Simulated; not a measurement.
# Al2N6Ti7, r2SCAN: a self-consistent calculation at fixed positions

Program: an electronic-structure code (development build), plane waves with its own PAW datasets. The cell is a crystal's, with a point defect. It was generated, and needn't be a real material.

## Input

Lengths are in Å, energies in eV and positions fractional. Keys for the starting density, mixing and convergence are left out.

```yaml
crystal:
  lattice:
    - [1.508363, 2.580427, -0.018372]
    - [-1.48013, 2.564126, 0.032244]
    - [-0.395926, 0.062649, 23.654808]
  atoms:
    - { symbol: Al, position: [0.349421, 0.285812, 0.244776] }
    - { symbol: Al, position: [0.665621, 0.682072, 0.747473] }
    - { symbol: "N", position: [0.004417, 0.924806, 0.00847] }
    - { symbol: "N", position: [0.014572, 0.010796, 0.497396] }
    - { symbol: Ti, position: [0.013124, 0.028573, 0.153955] }
    - { symbol: Ti, position: [0.966428, 0.938788, 0.664676] }
    - { symbol: Ti, position: [0.960104, 0.970327, 0.345707] }
    - { symbol: Ti, position: [0.416488, 0.27324, 0.05365] }
    - { symbol: Ti, position: [0.71123, 0.707909, 0.549762] }
    - { symbol: Ti, position: [0.340538, 0.362127, 0.441976] }
    - { symbol: Ti, position: [0.641483, 0.691755, 0.947546] }
    - { symbol: "N", position: [0.698663, 0.673325, 0.107273] }
    - { symbol: "N", position: [0.339019, 0.347534, 0.600434] }
    - { symbol: "N", position: [0.693405, 0.683983, 0.397177] }
    - { symbol: "N", position: [0.322556, 0.322094, 0.88953] }
kpoints:
  mp_grid: { grid: [7, 7, 1], shift: [0.0, 0.0, 0.5] }
magnetization:
  spin_polarized: false
scf:
  occupations: { method: fermi_dirac }
  lower_state_search: "off"
hamiltonian:
  pseudopotentials: { kind: paw }
  xc: r2scan
total_charge: -1
basis:
  ecutwfc: 500
```

## Result

- Free energy: -20925.6429 eV per cell, -1395.0429 eV per atom (its zero depends on the PAW datasets)
- Energy extrapolated to zero smearing: -20925.5455 eV per cell
- Valence electrons: 121
- k-points at the start of the run: 25
- Spin: not polarised

Electrons near each atom are the smooth valence density's integral over a sphere (radii in Å: Al 1.40, N 1.02, Ti 1.40). The spheres may overlap, only waves up to 11 Å⁻¹ are summed, and the values aren't ionic charges.

| Atom | Electrons |
|---|---|
| Al 1 | 2.22 |
| Al 2 | 2.14 |
| N 3 | 5.15 |
| N 4 | 5.10 |
| Ti 5 | 11.60 |
| Ti 6 | 11.18 |
| Ti 7 | 11.50 |
| Ti 8 | 12.05 |
| Ti 9 | 11.71 |
| Ti 10 | 11.89 |
| Ti 11 | 11.25 |
| N 12 | 5.17 |
| N 13 | 5.01 |
| N 14 | 5.24 |
| N 15 | 4.61 |

Long-wave Fourier components of the smooth valence density, as its integral over the cell times exp(-iG·r), in electrons:

| h k l | d, Å | Re | Im |
|---|---|---|---|
| 0 0 1 | 23.644 | -6.22 | -10.4 |
| 0 0 2 | 11.822 | 31.3 | -9.84 |
| 0 0 3 | 7.881 | 9.93 | -6.71 |
| 0 0 4 | 5.911 | -14.9 | 8.25 |
| 0 0 5 | 4.729 | -3.81 | 8.98 |
| 0 0 6 | 3.941 | 4.30 | -2.45 |
| 0 0 7 | 3.378 | -1.92 | -0.51 |
| 0 0 8 | 2.956 | -12.5 | -8.83 |
| 0 0 9 | 2.627 | 6.52 | -5.91 |
| 1 0 0 | 2.596 | 5.25 | 5.05 |
| 1 0 -1 | 2.588 | -6.62 | 3.45 |
| 1 0 1 | 2.573 | -7.41 | -5.22 |
| 1 1 0 | 2.572 | 2.48 | 9.91 |
| 0 1 0 | 2.571 | 9.49 | 4.76 |

This state isn't known to be the ground state.
